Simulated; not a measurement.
# Ca2C2O6, r2SCAN: a self-consistent calculation at fixed positions

Program: an electronic-structure code (development build), plane waves with its own PAW datasets. The cell matches entry 9015481 of the Crystallography Open Database, at 1.044 times its volume per atom.

## Input

Lengths are in Å, energies in eV and positions fractional. Keys for the starting density, mixing and convergence are left out.

```yaml
crystal:
  lattice:
    - [2.52469199, 1.45763091, 5.84559084]
    - [-2.52469199, 1.45763091, 5.84559084]
    - [0.0, -2.91526183, 5.84559084]
  atoms:
    - { symbol: Ca, position: [0.0, 0.0, 0.0] }
    - { symbol: Ca, position: [0.5, 0.5, 0.5] }
    - { symbol: C, position: [0.25, 0.25, 0.25] }
    - { symbol: C, position: [0.75, 0.75, 0.75] }
    - { symbol: O, position: [0.5054, 0.9946, 0.25] }
    - { symbol: O, position: [0.25, 0.5054, 0.9946] }
    - { symbol: O, position: [0.9946, 0.25, 0.5054] }
    - { symbol: O, position: [0.4946, 0.0054, 0.75] }
    - { symbol: O, position: [0.75, 0.4946, 0.0054] }
    - { symbol: O, position: [0.0054, 0.75, 0.4946] }
kpoints:
  mp_grid: { grid: [4, 4, 4], shift: [0.0, 0.0, 0.0] }
magnetization:
  spin_polarized: false
scf:
  occupations: { method: cold, width: 0.0178 }
  lower_state_search: "off"
hamiltonian:
  pseudopotentials: { kind: paw }
  xc: r2scan
basis:
  ecutwfc: 500
```

## Result

- Free energy: -7566.8409 eV per cell, -756.6841 eV per atom (its zero depends on the PAW datasets)
- Energy extrapolated to zero smearing: -7566.8409 eV per cell
- Valence electrons: 64
- k-points at the start of the run: 13
- Spin: not polarised

Electrons near each atom are the smooth valence density's integral over a sphere (radii in Å: Ca 1.40, C 1.06, O 0.95). The spheres may overlap, only waves up to 11 Å⁻¹ are summed, and the values aren't ionic charges.

| Atom | Electrons |
|---|---|
| Ca 1 | 8.43 |
| Ca 2 | 8.43 |
| C 3 | 5.91 |
| C 4 | 5.91 |
| O 5 | 5.99 |
| O 6 | 5.99 |
| O 7 | 5.99 |
| O 8 | 5.99 |
| O 9 | 5.99 |
| O 10 | 5.99 |

Long-wave Fourier components of the smooth valence density, as its integral over the cell times exp(-iG·r), in electrons:

| h k l | d, Å | Re | Im |
|---|---|---|---|
| 0 1 1 | 3.913 | -1.08 | 0.00 |
| 1 1 0 | 3.913 | -1.08 | 0.00 |
| 1 0 1 | 3.913 | -1.08 | 0.00 |
| 1 2 1 | 3.096 | 24.1 | 0.00 |
| 1 1 2 | 3.096 | 24.1 | 0.00 |
| 2 1 1 | 3.096 | 24.1 | 0.00 |
| 2 2 2 | 2.923 | -19.7 | 0.00 |
| 1 -1 0 | 2.525 | 4.20 | 0.00 |
| 1 0 -1 | 2.525 | 4.20 | 0.00 |
| 0 1 -1 | 2.525 | 4.20 | 0.00 |
| 0 2 1 | 2.318 | 15.1 | 0.00 |
| 1 2 0 | 2.318 | -15.1 | 0.00 |
| 2 1 0 | 2.318 | 15.1 | 0.00 |
| 0 1 2 | 2.318 | -15.1 | 0.00 |

This state isn't known to be the ground state.
